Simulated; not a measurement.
# Br6Au2Cs2, a composed functional: a self-consistent calculation at fixed positions

Program: an electronic-structure code (development build), plane waves with its own PAW datasets. The cell is a known structure type with other elements put in, at an estimated volume. It was generated, and needn't be a real material.

## Input

Lengths are in Å, energies in eV and positions fractional. Keys for the starting density, mixing and convergence are left out.

```yaml
crystal:
  lattice:
    - [0.0, 7.192802, 0.0]
    - [3.145528, -3.596401, 5.459389]
    - [5.315424, 3.596401, -5.459389]
  atoms:
    - { symbol: Br, position: [0.2923, 0.2137, 0.6291] }
    - { symbol: Br, position: [0.7077, 0.7863, 0.3709] }
    - { symbol: Au, position: [0.0, 0.0, 0.0] }
    - { symbol: Cs, position: [0.7662, 0.278, 0.7456] }
    - { symbol: Cs, position: [0.2338, 0.722, 0.2544] }
    - { symbol: Au, position: [0.5, 0.5, 0.5] }
    - { symbol: Br, position: [0.2797, 0.2502, 0.1638] }
    - { symbol: Br, position: [0.1933, 0.7498, 0.8362] }
    - { symbol: Br, position: [0.7203, 0.7498, 0.8362] }
    - { symbol: Br, position: [0.8067, 0.2502, 0.1638] }
kpoints:
  mp_grid: { grid: [2, 2, 2], shift: [0, 0, 0] }
magnetization:
  spin_polarized: false
scf:
  occupations: { method: fermi_dirac }
hamiltonian:
  pseudopotentials: { kind: paw }
  xc:
    exchange: hjs_pbesol
    correlation: pbesol
    exx: { coeff: 0.187, omega: 0.227 }
basis:
  ecutwfc: 420
```

## Result

The hybrid ran on the mesh above. Its free energy and density were then corrected to a 3×3×3 mesh, by adding the change that a PBEsol run showed between the two meshes.

- Free energy: -53780.8649 eV per cell, -5378.0865 eV per atom (its zero depends on the PAW datasets)
- Valence electrons: 98
- k-points at the start of the run: 6
- Spin: not polarised

Electrons near each atom are the smooth valence density's integral over a sphere (radii in Å: Br 1.40, Au 1.40, Cs 1.40). The spheres may overlap, only waves up to 11 Å⁻¹ are summed, and the values aren't ionic charges.

| Atom | Electrons |
|---|---|
| Br 1 | 6.27 |
| Br 2 | 6.27 |
| Au 3 | 18.00 |
| Cs 4 | 6.70 |
| Cs 5 | 6.70 |
| Au 6 | 18.07 |
| Br 7 | 6.12 |
| Br 8 | 6.12 |
| Br 9 | 6.12 |
| Br 10 | 6.12 |

Long-wave Fourier components of the smooth valence density, as the integral over the cell of the density times exp(-iG·r), in electrons:

| h k l | d, Å | Re | Im |
|---|---|---|---|
| 0 0 1 | 7.331 | 3.65 | 0.00 |
| 0 1 0 | 6.062 | 0.18 | 0.00 |
| 1 0 0 | 6.007 | 0.06 | 0.00 |
| 1 -1 1 | 6.007 | 0.06 | 0.00 |
| 0 1 -1 | 5.459 | 29.2 | 0.00 |
| 1 0 1 | 5.435 | 29.9 | 0.00 |
| 1 -1 0 | 5.435 | 29.9 | 0.00 |
| 0 1 1 | 4.149 | 28.3 | 0.00 |
| 1 0 -1 | 4.124 | 35.0 | 0.00 |
| 1 -1 2 | 4.124 | 35.0 | 0.00 |
| 0 0 2 | 3.666 | 11.1 | 0.00 |
| 1 1 0 | 3.627 | 26.6 | 0.00 |
| 1 -2 1 | 3.627 | 26.6 | 0.00 |
| 0 1 -2 | 3.601 | 22.3 | 0.00 |

This state isn't known to be the ground state.
